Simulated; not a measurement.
# Pb2Cl2V2, r2SCAN: a self-consistent calculation at fixed positions

Program: an electronic-structure code (development build), plane waves with its own PAW datasets. The cell is a known structure type with other elements put in, then strained and with its atoms displaced. It was generated, and needn't be a real material.

## Input

Lengths are in Å, energies in eV and positions fractional. Keys for the starting density, mixing and convergence are left out.

```yaml
crystal:
  lattice:
    - [3.979786, 0.02464, 0.020701]
    - [0.02464, 4.020568, 0.025214]
    - [0.042991, 0.052364, 8.238381]
  atoms:
    - { symbol: Pb, position: [0.2889, 0.239037, 0.17108] }
    - { symbol: Pb, position: [0.772565, 0.790774, 0.831486] }
    - { symbol: Cl, position: [0.237467, 0.283563, 0.657999] }
    - { symbol: Cl, position: [0.728959, 0.762161, 0.354679] }
    - { symbol: V, position: [0.742996, 0.244959, 0.991361] }
    - { symbol: V, position: [0.214582, 0.751636, 0.020832] }
kpoints:
  mp_grid: { grid: [5, 5, 3], shift: [0.0, 0.5, 0.0] }
magnetization:
  spin_polarized: false
scf:
  occupations: { method: fermi_dirac }
  lower_state_search: "off"
hamiltonian:
  pseudopotentials: { kind: paw }
  xc: r2scan
basis:
  ecutwfc: 500
```

## Result

- Free energy: -31835.7326 eV per cell, -5305.9554 eV per atom (its zero depends on the PAW datasets)
- Energy extrapolated to zero smearing: -31835.6313 eV per cell
- Valence electrons: 68
- k-points at the start of the run: 38
- Spin: not polarised

Electrons near each atom are the smooth valence density's integral over a sphere (radii in Å: Pb 1.40, Cl 1.28, V 1.40). The spheres may overlap, only waves up to 11 Å⁻¹ are summed, and the values aren't ionic charges.

| Atom | Electrons |
|---|---|
| Pb 1 | 12.52 |
| Pb 2 | 12.47 |
| Cl 3 | 6.12 |
| Cl 4 | 6.12 |
| V 5 | 12.82 |
| V 6 | 12.74 |

Long-wave Fourier components of the smooth valence density, as its integral over the cell times exp(-iG·r), in electrons:

| h k l | d, Å | Re | Im |
|---|---|---|---|
| 0 0 1 | 8.238 | 28.8 | -0.74 |
| 0 0 2 | 4.119 | 6.46 | -1.11 |
| 0 1 0 | 4.020 | 2.89 | -0.22 |
| 1 0 0 | 3.979 | 0.56 | 0.41 |
| 0 1 1 | 3.631 | -4.21 | -0.02 |
| 1 0 1 | 3.598 | -8.20 | 3.67 |
| 0 1 -1 | 3.595 | 8.44 | -0.82 |
| 1 0 -1 | 3.569 | 11.0 | -3.18 |
| 0 1 2 | 2.895 | -15.9 | 2.63 |
| 1 0 2 | 2.877 | -19.2 | 2.29 |
| 0 1 -2 | 2.859 | 14.4 | -1.50 |
| 1 0 -2 | 2.847 | 22.6 | -0.21 |
| 1 1 0 | 2.846 | -3.97 | 6.53 |
| 1 -1 0 | 2.811 | 3.94 | -1.72 |

This state isn't known to be the ground state.
